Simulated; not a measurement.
# Na4O8Co2Ge2, PBE: a self-consistent calculation at fixed positions

Program: an electronic-structure code (development build), plane waves with its own PAW datasets. The cell is strained, with displaced atoms. It was generated, and needn't be a real material.

## Input

Lengths are in Å, energies in eV and positions fractional. Keys for the starting density, mixing and convergence are left out.

```yaml
crystal:
  lattice:
    - [5.32249, -0.145271, 0.001442]
    - [-0.196736, 7.198953, -0.103233]
    - [0.001517, -0.080625, 5.495666]
  atoms:
    - { symbol: Na, position: [0.492993, 0.247636, 0.289326] }
    - { symbol: Na, position: [0.940262, 0.764906, 0.67395] }
    - { symbol: O, position: [0.896223, 0.227951, 0.411762] }
    - { symbol: O, position: [0.443456, 0.703807, 0.624288] }
    - { symbol: O, position: [0.40714, 0.539713, 0.16256] }
    - { symbol: O, position: [0.915926, 0.03599, 0.849578] }
    - { symbol: O, position: [0.341637, 0.965747, 0.178033] }
    - { symbol: O, position: [0.863508, 0.423053, 0.755206] }
    - { symbol: Na, position: [0.018944, 0.470395, 0.180486] }
    - { symbol: Na, position: [0.522612, 0.979082, 0.81578] }
    - { symbol: Co, position: [0.997987, 0.00416, 0.152462] }
    - { symbol: Co, position: [0.4676, 0.49333, 0.818902] }
    - { symbol: O, position: [0.832556, 0.774038, 0.292534] }
    - { symbol: O, position: [0.332973, 0.279164, 0.729296] }
    - { symbol: Ge, position: [0.992477, 0.258539, 0.649337] }
    - { symbol: Ge, position: [0.498482, 0.744606, 0.295488] }
kpoints:
  mp_grid: { grid: [4, 3, 4], shift: [0.5, 0.0, 0.0] }
magnetization:
  spin_polarized: false
scf:
  occupations: { method: fermi_dirac }
  lower_state_search: "off"
hamiltonian:
  pseudopotentials: { kind: paw }
  xc: pbe
basis:
  ecutwfc: 420
```

## Result

- Free energy: -29321.6473 eV per cell, -1832.6030 eV per atom (its zero depends on the PAW datasets)
- Energy extrapolated to zero smearing: -29321.3114 eV per cell
- Valence electrons: 146
- k-points at the start of the run: 24
- Spin: not polarised

Electrons near each atom are the smooth valence density's integral over a sphere (radii in Å: Na 1.40, O 0.95, Co 1.39, Ge 1.40). The spheres may overlap, only waves up to 11 Å⁻¹ are summed, and the values aren't ionic charges.

| Atom | Electrons |
|---|---|
| Na 1 | 8.44 |
| Na 2 | 8.48 |
| O 3 | 6.18 |
| O 4 | 5.69 |
| O 5 | 5.82 |
| O 6 | 5.75 |
| O 7 | 5.65 |
| O 8 | 5.98 |
| Na 9 | 8.48 |
| Na 10 | 8.59 |
| Co 11 | 17.23 |
| Co 12 | 17.34 |
| O 13 | 5.71 |
| O 14 | 5.74 |
| Ge 15 | 17.09 |
| Ge 16 | 14.57 |

Long-wave Fourier components of the smooth valence density, as its integral over the cell times exp(-iG·r), in electrons:

| h k l | d, Å | Re | Im |
|---|---|---|---|
| 0 1 0 | 7.189 | -0.61 | -3.01 |
| 0 0 1 | 5.494 | 3.50 | 0.51 |
| 1 0 0 | 5.316 | -0.18 | 1.12 |
| 0 1 -1 | 4.428 | -8.34 | 16.7 |
| 1 -1 0 | 4.391 | 22.6 | 23.5 |
| 0 1 1 | 4.305 | 18.4 | -13.2 |
| 1 1 0 | 4.167 | 16.7 | -12.6 |
| 1 0 -1 | 3.822 | -0.41 | -3.95 |
| 1 0 1 | 3.819 | -6.14 | -8.48 |
| 0 2 0 | 3.594 | 3.63 | 7.21 |
| 1 -1 1 | 3.459 | 6.04 | -3.31 |
| 1 -1 -1 | 3.401 | 12.3 | -7.77 |
| 1 1 -1 | 3.348 | 11.5 | 9.61 |
| 1 1 1 | 3.293 | 6.11 | 8.43 |

This state isn't known to be the ground state.
